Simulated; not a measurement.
# Ru3AuB6, a composed functional: a self-consistent calculation at fixed positions

Program: an electronic-structure code (development build), plane waves with its own PAW datasets. The cell is a crystal's, with a point defect. It was generated, and needn't be a real material.

## Input

Lengths are in Å, energies in eV and positions fractional. Keys for the starting density, mixing and convergence are left out.

```yaml
crystal:
  lattice:
    - [1.498254, 2.622378, -0.071119]
    - [-1.522982, 2.636655, -0.042411]
    - [-0.126615, -0.289084, 13.286819]
  atoms:
    - { symbol: Ru, position: [0.277931, 0.353003, 0.135224] }
    - { symbol: Ru, position: [0.655758, 0.675667, 0.645885] }
    - { symbol: Au, position: [0.355161, 0.333325, 0.352994] }
    - { symbol: Ru, position: [0.629549, 0.636363, 0.860715] }
    - { symbol: B, position: [0.302163, 0.354456, 0.974771] }
    - { symbol: B, position: [0.675179, 0.637747, 0.465126] }
    - { symbol: B, position: [0.376997, 0.293912, 0.535491] }
    - { symbol: B, position: [0.691341, 0.7048, 0.022573] }
    - { symbol: B, position: [0.344183, 0.352379, 0.751402] }
    - { symbol: B, position: [0.660219, 0.648774, 0.258731] }
kpoints:
  mp_grid: { grid: [7, 7, 2], shift: [0.0, 0.0, 0.0] }
magnetization:
  spin_polarized: false
scf:
  occupations: { method: fermi_dirac }
  lower_state_search: "off"
hamiltonian:
  pseudopotentials: { kind: paw }
  xc: { exchange: r2scan, correlation: pbesol }
basis:
  ecutwfc: 500
```

## Result

- Free energy: -31812.8399 eV per cell, -3181.2840 eV per atom (its zero depends on the PAW datasets)
- Energy extrapolated to zero smearing: -31812.7791 eV per cell
- Valence electrons: 85
- k-points at the start of the run: 50
- Spin: not polarised

Electrons near each atom are the smooth valence density's integral over a sphere (radii in Å: Ru 1.40, Au 1.40, B 1.15). The spheres may overlap, only waves up to 11 Å⁻¹ are summed, and the values aren't ionic charges.

| Atom | Electrons |
|---|---|
| Ru 1 | 15.34 |
| Ru 2 | 15.39 |
| Au 3 | 18.46 |
| Ru 4 | 15.45 |
| B 5 | 3.22 |
| B 6 | 2.93 |
| B 7 | 2.93 |
| B 8 | 3.25 |
| B 9 | 2.99 |
| B 10 | 2.97 |

Long-wave Fourier components of the smooth valence density, as its integral over the cell times exp(-iG·r), in electrons:

| h k l | d, Å | Re | Im |
|---|---|---|---|
| 0 0 1 | 13.276 | -0.41 | -2.06 |
| 0 0 2 | 6.638 | -8.35 | 2.81 |
| 0 0 3 | 4.425 | 4.99 | -1.36 |
| 0 0 4 | 3.319 | -32.2 | -2.77 |
| 0 0 5 | 2.655 | -4.27 | 1.66 |
| 0 1 0 | 2.630 | -22.7 | -1.73 |
| 1 1 0 | 2.628 | -17.6 | 0.16 |
| 1 0 0 | 2.608 | -21.1 | -3.02 |
| 1 1 -1 | 2.599 | -21.6 | -5.62 |
| 0 1 -1 | 2.583 | 18.7 | 0.10 |
| 0 1 1 | 2.578 | -21.6 | 1.38 |
| 1 0 -1 | 2.577 | 22.5 | 0.97 |
| 1 1 1 | 2.557 | 21.1 | 1.26 |
| 1 0 1 | 2.540 | -17.3 | -3.22 |

This state isn't known to be the ground state.
